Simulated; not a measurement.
# O8Bi2Co2, r2SCAN: a self-consistent calculation at fixed positions

Program: an electronic-structure code (development build), plane waves with its own PAW datasets. The cell is a known structure type with other elements put in, then strained and with its atoms displaced. It was generated, and needn't be a real material.

## Input

Lengths are in Å, energies in eV and positions fractional. Keys for the starting density, mixing and convergence are left out.

```yaml
crystal:
  lattice:
    - [5.039236, 0.102097, -0.192078]
    - [0.124343, 6.325252, -0.083311]
    - [-0.203665, -0.072533, 5.460706]
  atoms:
    - { symbol: O, position: [0.255014, 0.392552, 0.402456] }
    - { symbol: O, position: [0.736176, 0.389372, 0.103071] }
    - { symbol: O, position: [0.751184, 0.620076, 0.60207] }
    - { symbol: O, position: [0.249298, 0.624638, 0.902497] }
    - { symbol: Bi, position: [0.995794, 0.186799, 0.244764] }
    - { symbol: Bi, position: [0.998961, 0.826983, 0.757504] }
    - { symbol: O, position: [0.221453, 0.114556, 0.912195] }
    - { symbol: O, position: [0.771825, 0.107939, 0.585449] }
    - { symbol: O, position: [0.785427, 0.882707, 0.063542] }
    - { symbol: O, position: [0.202481, 0.887588, 0.431] }
    - { symbol: Co, position: [0.503415, 0.661535, 0.261062] }
    - { symbol: Co, position: [0.505162, 0.332005, 0.761039] }
kpoints:
  mp_grid: { grid: [4, 3, 4], shift: [0.5, 0.0, 0.5] }
magnetization:
  spin_polarized: false
scf:
  occupations: { method: gaussian, width: 0.255 }
  lower_state_search: "off"
hamiltonian:
  pseudopotentials: { kind: paw }
  xc: r2scan
basis:
  ecutwfc: 500
```

## Result

- Free energy: -39616.5766 eV per cell, -3301.3814 eV per atom (its zero depends on the PAW datasets)
- Energy extrapolated to zero smearing: -39616.5082 eV per cell
- Valence electrons: 112
- k-points at the start of the run: 24
- Spin: not polarised

Electrons near each atom are the smooth valence density's integral over a sphere (radii in Å: O 0.95, Bi 1.40, Co 1.39). The spheres may overlap, only waves up to 11 Å⁻¹ are summed, and the values aren't ionic charges.

| Atom | Electrons |
|---|---|
| O 1 | 5.56 |
| O 2 | 5.65 |
| O 3 | 5.60 |
| O 4 | 5.65 |
| Bi 5 | 12.93 |
| Bi 6 | 13.20 |
| O 7 | 5.53 |
| O 8 | 5.52 |
| O 9 | 5.56 |
| O 10 | 5.53 |
| Co 11 | 15.76 |
| Co 12 | 15.80 |

Long-wave Fourier components of the smooth valence density, as its integral over the cell times exp(-iG·r), in electrons:

| h k l | d, Å | Re | Im |
|---|---|---|---|
| 0 1 0 | 6.320 | -4.97 | 0.17 |
| 0 0 1 | 5.448 | 0.95 | 1.26 |
| 1 0 0 | 5.026 | -3.09 | 1.27 |
| 0 1 -1 | 4.177 | -3.58 | -3.96 |
| 0 1 1 | 4.078 | 4.40 | 1.22 |
| 1 1 0 | 4.009 | 26.2 | 0.94 |
| 1 -1 0 | 3.862 | 25.4 | -1.18 |
| 1 0 -1 | 3.839 | 0.41 | 0.22 |
| 1 0 1 | 3.564 | 0.34 | 0.48 |
| 1 1 -1 | 3.351 | 36.0 | 1.42 |
| 1 -1 -1 | 3.216 | -34.6 | -1.33 |
| 0 2 0 | 3.160 | -17.5 | 0.25 |
| 1 1 1 | 3.120 | -34.7 | 1.04 |
| 1 -1 1 | 3.089 | 35.1 | -1.98 |

This state isn't known to be the ground state.
